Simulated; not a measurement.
# Si2S4Hg, r2SCAN: a self-consistent calculation at fixed positions

Program: an electronic-structure code (development build), plane waves with its own PAW datasets. The cell is a known structure type with other elements put in, at an estimated volume. It was generated, and needn't be a real material.

## Input

Lengths are in Å, energies in eV and positions fractional. Keys for the starting density, mixing and convergence are left out.

```yaml
crystal:
  lattice:
    - [0.0, 5.359568, 0.0]
    - [5.359568, 0.0, 0.0]
    - [2.679784, 2.679784, -5.05478]
  atoms:
    - { symbol: Si, position: [0.75, 0.25, 0.5] }
    - { symbol: S, position: [0.375, 0.375, 0.75] }
    - { symbol: S, position: [0.625, 0.125, 0.25] }
    - { symbol: S, position: [0.875, 0.875, 0.75] }
    - { symbol: S, position: [0.125, 0.625, 0.25] }
    - { symbol: Si, position: [0.5, 0.5, 0.0] }
    - { symbol: Hg, position: [0.0, 0.0, 0.0] }
kpoints:
  mp_grid: { grid: [4, 4, 4], shift: [0.0, 0.0, 0.0] }
magnetization:
  spin_polarized: false
scf:
  occupations: { method: gaussian, width: 0.0153 }
  lower_state_search: "off"
hamiltonian:
  pseudopotentials: { kind: paw }
  xc: r2scan
basis:
  ecutwfc: 500
```

## Result

- Free energy: -18727.7416 eV per cell, -2675.3917 eV per atom (its zero depends on the PAW datasets)
- Energy extrapolated to zero smearing: -18727.7412 eV per cell
- Valence electrons: 52
- k-points at the start of the run: 14
- Spin: not polarised

Electrons near each atom are the smooth valence density's integral over a sphere (radii in Å: Si 1.40, S 1.32, Hg 1.40). The spheres may overlap, only waves up to 11 Å⁻¹ are summed, and the values aren't ionic charges.

| Atom | Electrons |
|---|---|
| Si 1 | 3.47 |
| S 2 | 5.56 |
| S 3 | 5.56 |
| S 4 | 5.56 |
| S 5 | 5.56 |
| Si 6 | 3.51 |
| Hg 7 | 19.18 |

Long-wave Fourier components of the smooth valence density, as its integral over the cell times exp(-iG·r), in electrons:

| h k l | d, Å | Re | Im |
|---|---|---|---|
| 0 0 1 | 5.055 | 16.6 | 0.00 |
| 0 1 0 | 4.735 | 13.9 | -2.19 |
| 0 1 1 | 4.735 | 13.9 | 2.19 |
| 1 0 0 | 4.735 | 13.9 | 2.19 |
| 1 0 1 | 4.735 | 13.9 | -2.19 |
| 1 1 1 | 3.790 | 14.6 | 0.00 |
| 1 -1 0 | 3.790 | 14.6 | 0.00 |
| 1 1 0 | 3.032 | 14.6 | 10.7 |
| 1 1 2 | 3.032 | 14.6 | -10.7 |
| 1 -1 1 | 3.032 | 14.6 | 10.7 |
| 1 -1 -1 | 3.032 | 14.6 | -10.7 |
| 0 1 2 | 2.853 | 11.1 | -0.66 |
| 0 1 -1 | 2.853 | 11.1 | 0.66 |
| 1 0 2 | 2.853 | 11.1 | 0.66 |

This state isn't known to be the ground state.
